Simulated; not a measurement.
# TeZr, PBE: a self-consistent calculation at fixed positions

Program: an electronic-structure code (development build), plane waves with its own PAW datasets. The cell is a known structure type with other elements put in, then strained and with its atoms displaced. It was generated, and needn't be a real material.

## Input

Lengths are in Å, energies in eV and positions fractional. Keys for the starting density, mixing and convergence are left out.

```yaml
crystal:
  lattice:
    - [3.554424, -0.001329, 0.000195]
    - [-0.001329, 3.547868, 0.003617]
    - [0.000195, 0.003617, 3.545159]
  atoms:
    - { symbol: Te, position: [0.4872, 0.469307, 0.489624] }
    - { symbol: Zr, position: [0.016253, 0.033895, 0.016452] }
kpoints:
  mp_grid: { grid: [5, 5, 5], shift: [0.5, 0.5, 0.5] }
magnetization:
  spin_polarized: false
scf:
  occupations: { method: fermi_dirac }
  lower_state_search: "off"
hamiltonian:
  pseudopotentials: { kind: paw }
  xc: pbe
basis:
  ecutwfc: 420
```

## Result

- Free energy: -11165.1723 eV per cell, -5582.5861 eV per atom (its zero depends on the PAW datasets)
- Energy extrapolated to zero smearing: -11165.1533 eV per cell
- Valence electrons: 28
- k-points at the start of the run: 63
- Spin: not polarised

Electrons near each atom are the smooth valence density's integral over a sphere (radii in Å: Te 1.40, Zr 1.40). The spheres may overlap, only waves up to 11 Å⁻¹ are summed, and the values aren't ionic charges.

| Atom | Electrons |
|---|---|
| Te 1 | 14.31 |
| Zr 2 | 10.05 |

Long-wave Fourier components of the smooth valence density, as the integral over the cell of the density times exp(-iG·r), in electrons:

| h k l | d, Å | Re | Im |
|---|---|---|---|
| 1 0 0 | 3.554 | -3.68 | -1.61 |
| 0 1 0 | 3.548 | -3.64 | -3.60 |
| 0 0 1 | 3.545 | -3.69 | -1.45 |
| 1 -1 0 | 2.512 | 12.5 | -0.36 |
| 0 1 1 | 2.510 | 12.0 | 0.55 |
| 1 0 1 | 2.510 | 12.3 | 0.19 |
| 1 1 0 | 2.510 | 12.0 | 0.68 |
| 1 0 -1 | 2.510 | 12.5 | 0.12 |
| 0 1 -1 | 2.505 | 12.4 | 0.49 |
| 1 -1 -1 | 2.051 | -2.87 | 1.76 |
| 1 1 1 | 2.050 | -2.84 | -3.32 |
| 1 -1 1 | 2.048 | -2.88 | 0.31 |
| 1 1 -1 | 2.047 | -2.83 | -1.93 |
| 2 0 0 | 1.777 | 7.40 | 0.30 |

This state isn't known to be the ground state.
